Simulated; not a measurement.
# Y2O2S, PBE0: a self-consistent calculation at fixed positions

Program: an electronic-structure code (development build), plane waves with its own PAW datasets. The cell is a known structure type with other elements put in, at an estimated volume. It was generated, and needn't be a real material.

## Input

Lengths are in Å, energies in eV and positions fractional. Keys for the starting density, mixing and convergence are left out.

```yaml
crystal:
  lattice:
    - [3.780654, 0.0, 0.0]
    - [-1.890327, 3.274143, 0.0]
    - [0.0, 0.0, 6.540281]
  atoms:
    - { symbol: "Y", position: [0.33333, 0.66666, 0.2783] }
    - { symbol: "Y", position: [0.66666, 0.33333, 0.7217] }
    - { symbol: O, position: [0.33333, 0.66666, 0.642] }
    - { symbol: O, position: [0.66666, 0.33333, 0.358] }
    - { symbol: S, position: [0.0, 0.0, 0.0] }
kpoints:
  mp_grid: { grid: [3, 3, 2], shift: [0, 0, 0] }
magnetization:
  spin_polarized: false
scf:
  occupations: { method: fermi_dirac }
hamiltonian:
  pseudopotentials: { kind: paw }
  xc: pbe0
basis:
  ecutwfc: 420
```

## Result

The hybrid ran on the mesh above. Its free energy and density were then corrected to a 6×6×3 mesh, by adding the change that a PBE run showed between the two meshes.

- Free energy: -9750.8109 eV per cell, -1950.1622 eV per atom (its zero depends on the PAW datasets)
- Valence electrons: 40
- k-points at the start of the run: 6
- Spin: not polarised

Electrons near each atom are the smooth valence density's integral over a sphere (radii in Å: Y 1.40, O 0.95, S 1.32). The spheres may overlap, only waves up to 11 Å⁻¹ are summed, and the values aren't ionic charges.

| Atom | Electrons |
|---|---|
| Y 1 | 8.94 |
| Y 2 | 8.94 |
| O 3 | 5.77 |
| O 4 | 5.77 |
| S 5 | 5.52 |

Long-wave Fourier components of the smooth valence density, as its integral over the cell times exp(-iG·r), in electrons:

| h k l | d, Å | Re | Im |
|---|---|---|---|
| 0 0 1 | 6.540 | -5.20 | 0.00 |
| 0 1 0 | 3.274 | -7.56 | 0.00 |
| 1 0 0 | 3.274 | -7.56 | 0.00 |
| 1 -1 0 | 3.274 | -7.56 | 0.00 |
| 0 0 2 | 3.270 | -9.71 | 0.00 |
| 0 1 1 | 2.928 | 8.98 | 0.00 |
| 0 1 -1 | 2.928 | 3.84 | 0.00 |
| 1 0 1 | 2.928 | 3.84 | 0.00 |
| 1 0 -1 | 2.928 | 8.98 | 0.00 |
| 1 -1 1 | 2.928 | 8.98 | 0.00 |
| 1 -1 -1 | 2.928 | 3.84 | 0.00 |
| 0 1 2 | 2.314 | 9.65 | 0.00 |
| 0 1 -2 | 2.314 | 1.73 | 0.00 |
| 1 0 2 | 2.314 | 1.73 | 0.00 |

This state isn't known to be the ground state.
